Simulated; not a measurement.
# K4OBr2, PBE with spin-orbit coupling: a self-consistent calculation at fixed positions

Program: an electronic-structure code (development build), plane waves with its own PAW datasets. The cell matches entry 9007797 of the Crystallography Open Database, at 1.027 times its volume per atom.

## Input

Lengths are in Å, energies in eV and positions fractional. Keys for the starting density, mixing and convergence are left out.

```yaml
crystal:
  lattice:
    - [-2.59554249, 2.59554249, 8.33751811]
    - [2.59554249, -2.59554249, 8.33751811]
    - [2.59554249, 2.59554249, -8.33751811]
  atoms:
    - { symbol: K, position: [0.5, 0.0, 0.5] }
    - { symbol: K, position: [0.0, 0.5, 0.5] }
    - { symbol: K, position: [0.1553, 0.1553, 0.0] }
    - { symbol: K, position: [0.8447, 0.8447, 0.0] }
    - { symbol: O, position: [0.0, 0.0, 0.0] }
    - { symbol: Br, position: [0.3539, 0.3539, 0.0] }
    - { symbol: Br, position: [0.6461, 0.6461, 0.0] }
kpoints:
  mp_grid: { grid: [4, 4, 5], shift: [0.5, 0.5, 0.0] }
magnetization:
  noncollinear: true
  spin_orbit: true
scf:
  occupations: { method: cold, width: 0.0136 }
hamiltonian:
  pseudopotentials: { kind: paw_fr }
  xc: pbe
basis:
  ecutwfc: 420
```

## Result

- Free energy: -12293.5153 eV per cell, -1756.2165 eV per atom (its zero depends on the PAW datasets)
- Energy extrapolated to zero smearing: -12293.5153 eV per cell
- Valence electrons: 56
- k-points at the start of the run: 26
- Spin: spinor wavefunctions, with every site's spin moment under 0.01 μB

Electrons near each atom are the smooth valence density's integral over a sphere (radii in Å: K 1.40, O 0.95, Br 1.40). The spheres may overlap, only waves up to 11 Å⁻¹ are summed, and the values aren't ionic charges.

| Atom | Electrons |
|---|---|
| K 1 | 7.89 |
| K 2 | 7.89 |
| K 3 | 7.84 |
| K 4 | 7.84 |
| O 5 | 5.56 |
| Br 6 | 6.08 |
| Br 7 | 6.08 |

Long-wave Fourier components of the smooth valence density, as its integral over the cell times exp(-iG·r), in electrons:

| h k l | d, Å | Re | Im |
|---|---|---|---|
| 1 1 -1 | 8.338 | 13.0 | 0.00 |
| 0 1 0 | 4.957 | 7.32 | 0.00 |
| 0 1 -1 | 4.957 | 7.32 | 0.00 |
| 1 0 0 | 4.957 | 7.32 | 0.00 |
| 1 0 -1 | 4.957 | 7.32 | 0.00 |
| 2 2 -2 | 4.169 | 1.38 | 0.00 |
| 1 2 -2 | 3.794 | 1.28 | 0.00 |
| 1 2 -1 | 3.794 | 1.28 | 0.00 |
| 2 1 -2 | 3.794 | 1.28 | 0.00 |
| 2 1 -1 | 3.794 | 1.28 | 0.00 |
| 0 0 1 | 3.671 | 13.3 | 0.00 |
| 1 -1 0 | 3.671 | 13.3 | 0.00 |
| 0 2 -1 | 3.360 | -12.1 | 0.00 |
| 1 1 0 | 3.360 | -12.1 | 0.00 |

This state isn't known to be the ground state.
